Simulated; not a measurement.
# Tm3InGe4Ni2, r2SCAN +U: a self-consistent calculation at fixed positions

Program: an electronic-structure code (development build), plane waves with its own PAW datasets. The cell is a crystal's, with a point defect. It was generated, and needn't be a real material.

## Input

Lengths are in Å, energies in eV and positions fractional. Keys for the starting density, mixing and convergence are left out.

```yaml
crystal:
  lattice:
    - [-0.029508, 4.177206, -0.024026]
    - [7.569091, -2.14251, -0.033748]
    - [2.226643, 0.022294, -6.543717]
  atoms:
    - { symbol: Tm, position: [0.433913, 0.80275, 0.418276] }
    - { symbol: Tm, position: [0.627492, 0.188323, 0.607971] }
    - { symbol: Tm, position: [0.381123, 0.717321, 0.910179] }
    - { symbol: In, position: [0.059755, 0.991111, 0.000545] }
    - { symbol: Ge, position: [0.195597, 0.400455, 0.737684] }
    - { symbol: Ge, position: [0.81398, 0.595871, 0.2482] }
    - { symbol: Ge, position: [0.057947, 0.148845, 0.389197] }
    - { symbol: Ge, position: [0.995746, 0.867125, 0.664629] }
    - { symbol: Ni, position: [0.241338, 0.443176, 0.344621] }
    - { symbol: Ni, position: [0.733285, 0.543137, 0.650413] }
kpoints:
  mp_grid: { grid: [5, 3, 3], shift: [0.5, 0.5, 0.5] }
magnetization:
  spin_polarized: false
scf:
  occupations: { method: fermi_dirac }
hamiltonian:
  pseudopotentials: { kind: paw }
  xc: r2scan
  hubbard:
    projectors: atomic
    sites:
      - { species: Ni, l: d, u_eff: 3.81 }
      - { species: Tm, l: f, u_eff: 3.5 }
basis:
  ecutwfc: 500
```

## Result

- Free energy: -73276.6336 eV per cell, -7327.6634 eV per atom (its zero depends on the PAW datasets)
- Energy extrapolated to zero smearing: -73276.4116 eV per cell
- Valence electrons: 174
- k-points at the start of the run: 23
- Spin: not polarised

Electrons near each atom are the smooth valence density's integral over a sphere (radii in Å: Tm 1.40, In 1.40, Ge 1.40, Ni 1.38). The spheres may overlap, only waves up to 11 Å⁻¹ are summed, and the values aren't ionic charges.

| Atom | Electrons |
|---|---|
| Tm 1 | 20.91 |
| Tm 2 | 21.01 |
| Tm 3 | 20.98 |
| In 4 | 11.49 |
| Ge 5 | 13.12 |
| Ge 6 | 13.05 |
| Ge 7 | 13.32 |
| Ge 8 | 13.41 |
| Ni 9 | 18.03 |
| Ni 10 | 17.91 |

Eigenvalues of the Hubbard occupation matrices (for one spin):

- Tm 1 4f: 0.29 0.99 1.00 1.00 1.00 1.00 1.00
- Tm 2 4f: 0.28 0.99 1.00 1.00 1.00 1.00 1.00
- Tm 3 4f: 0.30 0.99 1.00 1.00 1.00 1.00 1.00
- Ni 9 3d: 0.90 0.91 0.93 0.94 0.95
- Ni 10 3d: 0.91 0.91 0.93 0.93 0.95

Long-wave Fourier components of the smooth valence density, as its integral over the cell times exp(-iG·r), in electrons:

| h k l | d, Å | Re | Im |
|---|---|---|---|
| 0 1 0 | 7.136 | -15.1 | 19.2 |
| 0 0 1 | 6.530 | -41.9 | 16.4 |
| 0 1 1 | 5.871 | 6.62 | 21.5 |
| 0 1 -1 | 4.182 | 2.60 | 15.9 |
| 1 -1 0 | 4.027 | 2.63 | 16.2 |
| 1 0 0 | 3.990 | -4.93 | -13.9 |
| 0 2 1 | 3.680 | 0.79 | -12.1 |
| 1 0 1 | 3.572 | -4.37 | -19.6 |
| 0 2 0 | 3.568 | -6.45 | -4.64 |
| 1 -1 -1 | 3.559 | -8.44 | 8.34 |
| 0 1 2 | 3.424 | 14.1 | 5.42 |
| 1 -1 1 | 3.310 | 20.6 | -5.11 |
| 0 0 2 | 3.265 | -5.80 | 11.7 |
| 1 0 -1 | 3.259 | 18.7 | -6.56 |

This state isn't known to be the ground state.
